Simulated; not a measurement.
# Ba2Te2P2F2, PBE0: a self-consistent calculation at fixed positions

Program: an electronic-structure code (development build), plane waves with its own PAW datasets. The cell is a known structure type with other elements put in, then strained and with its atoms displaced. It was generated, and needn't be a real material.

## Input

Lengths are in Å, energies in eV and positions fractional. Keys for the starting density, mixing and convergence are left out.

```yaml
crystal:
  lattice:
    - [4.370802, -0.022643, -0.070479]
    - [-0.022643, 4.563826, 0.054575]
    - [-0.160369, 0.124182, 10.948081]
  atoms:
    - { symbol: Ba, position: [0.25438, 0.244734, 0.330539] }
    - { symbol: Ba, position: [0.750026, 0.745276, 0.663247] }
    - { symbol: Te, position: [0.230502, 0.750578, 0.00805] }
    - { symbol: Te, position: [0.753039, 0.240967, 0.002582] }
    - { symbol: P, position: [0.745322, 0.733114, 0.148663] }
    - { symbol: P, position: [0.262717, 0.264086, 0.855484] }
    - { symbol: F, position: [0.249555, 0.747956, 0.498807] }
    - { symbol: F, position: [0.74802, 0.255838, 0.498452] }
kpoints:
  mp_grid: { grid: [3, 3, 1], shift: [0, 0, 0] }
magnetization:
  spin_polarized: false
scf:
  occupations: { method: fermi_dirac }
hamiltonian:
  pseudopotentials: { kind: paw }
  xc: pbe0
basis:
  ecutwfc: 420
```

## Result

The hybrid ran on the mesh above. Its free energy and density were then corrected to a 4×4×2 mesh, by adding the change that a PBE run showed between the two meshes.

- Free energy: -29006.0599 eV per cell, -3625.7575 eV per atom (its zero depends on the PAW datasets)
- Valence electrons: 76
- k-points at the start of the run: 5
- Spin: not polarised

Electrons near each atom are the smooth valence density's integral over a sphere (radii in Å: Ba 1.40, Te 1.40, P 1.39, F 0.96). The spheres may overlap, only waves up to 11 Å⁻¹ are summed, and the values aren't ionic charges.

| Atom | Electrons |
|---|---|
| Ba 1 | 7.27 |
| Ba 2 | 7.26 |
| Te 3 | 14.05 |
| Te 4 | 14.05 |
| P 5 | 4.40 |
| P 6 | 4.35 |
| F 7 | 6.70 |
| F 8 | 6.70 |

Long-wave Fourier components of the smooth valence density, as its integral over the cell times exp(-iG·r), in electrons:

| h k l | d, Å | Re | Im |
|---|---|---|---|
| 0 0 1 | 10.942 | 13.2 | -1.38 |
| 0 0 2 | 5.471 | 31.0 | -1.73 |
| 0 1 0 | 4.563 | -0.23 | 0.01 |
| 1 0 0 | 4.369 | 1.11 | 0.07 |
| 0 1 1 | 4.246 | -3.54 | -0.52 |
| 0 1 -1 | 4.177 | 4.84 | 0.00 |
| 1 0 -1 | 4.101 | 6.40 | -0.07 |
| 1 0 1 | 4.016 | -3.09 | -0.24 |
| 0 0 3 | 3.647 | 13.6 | -1.76 |
| 0 1 2 | 3.545 | 13.5 | 0.39 |
| 1 0 -2 | 3.466 | -9.46 | 0.62 |
| 0 1 -2 | 3.465 | -12.1 | -0.10 |
| 1 0 2 | 3.364 | 12.3 | -0.03 |
| 1 -1 0 | 3.171 | -19.4 | -1.22 |

This state isn't known to be the ground state.
